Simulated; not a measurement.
# IrCe2In7, PBE: a self-consistent calculation at fixed positions

Program: an electronic-structure code (development build), plane waves with its own PAW datasets. The cell is a crystal's, with a point defect. It was generated, and needn't be a real material.

## Input

Lengths are in Å, energies in eV and positions fractional. Keys for the starting density, mixing and convergence are left out.

```yaml
crystal:
  lattice:
    - [4.688522, 0.074026, -0.141808]
    - [0.074026, 4.539826, 0.021817]
    - [-0.370231, 0.05696, 12.645989]
  atoms:
    - { symbol: Ir, position: [0.974726, 0.089914, 0.501578] }
    - { symbol: Ce, position: [0.01418, 0.022226, 0.797149] }
    - { symbol: Ce, position: [0.985805, 0.023174, 0.179109] }
    - { symbol: In, position: [0.486971, 0.990683, 0.025172] }
    - { symbol: In, position: [0.996984, 0.56931, 0.009755] }
    - { symbol: In, position: [0.995344, 0.518205, 0.62519] }
    - { symbol: In, position: [0.473964, 0.016078, 0.60824] }
    - { symbol: In, position: [0.499254, 0.00558, 0.379403] }
    - { symbol: In, position: [0.437981, 0.41219, 0.801219] }
    - { symbol: In, position: [0.49206, 0.476069, 0.175584] }
kpoints:
  mp_grid: { grid: [4, 4, 2], shift: [0.0, 0.5, 0.5] }
magnetization:
  spin_polarized: false
scf:
  occupations: { method: fermi_dirac }
  lower_state_search: "off"
hamiltonian:
  pseudopotentials: { kind: paw }
  xc: pbe
basis:
  ecutwfc: 420
```

## Result

- Free energy: -64271.5055 eV per cell, -6427.1506 eV per atom (its zero depends on the PAW datasets)
- Energy extrapolated to zero smearing: -64271.2420 eV per cell
- Valence electrons: 132
- k-points at the start of the run: 16
- Spin: not polarised

Electrons near each atom are the smooth valence density's integral over a sphere (radii in Å: Ir 1.40, Ce 1.40, In 1.40). The spheres may overlap, only waves up to 11 Å⁻¹ are summed, and the values aren't ionic charges.

| Atom | Electrons |
|---|---|
| Ir 1 | 15.90 |
| Ce 2 | 9.42 |
| Ce 3 | 9.42 |
| In 4 | 11.56 |
| In 5 | 11.52 |
| In 6 | 11.62 |
| In 7 | 11.57 |
| In 8 | 11.44 |
| In 9 | 11.59 |
| In 10 | 11.56 |

Long-wave Fourier components of the smooth valence density, as its integral over the cell times exp(-iG·r), in electrons:

| h k l | d, Å | Re | Im |
|---|---|---|---|
| 0 0 1 | 12.629 | -1.54 | 6.86 |
| 0 0 2 | 6.314 | 10.5 | -20.5 |
| 1 0 0 | 4.681 | -0.35 | -4.22 |
| 0 1 0 | 4.538 | 18.9 | -11.5 |
| 1 0 -1 | 4.477 | -12.2 | -12.3 |
| 1 0 1 | 4.306 | -2.22 | 6.23 |
| 0 1 1 | 4.285 | -16.0 | 1.70 |
| 0 1 -1 | 4.256 | -23.1 | 15.9 |
| 0 0 3 | 4.210 | -7.41 | -4.66 |
| 1 0 -2 | 3.872 | 11.8 | 11.4 |
| 0 1 2 | 3.704 | 17.7 | 11.5 |
| 0 1 -2 | 3.666 | 12.8 | -4.63 |
| 1 0 2 | 3.657 | 14.0 | -2.69 |
| 1 1 0 | 3.312 | -6.97 | 5.04 |

This state isn't known to be the ground state.
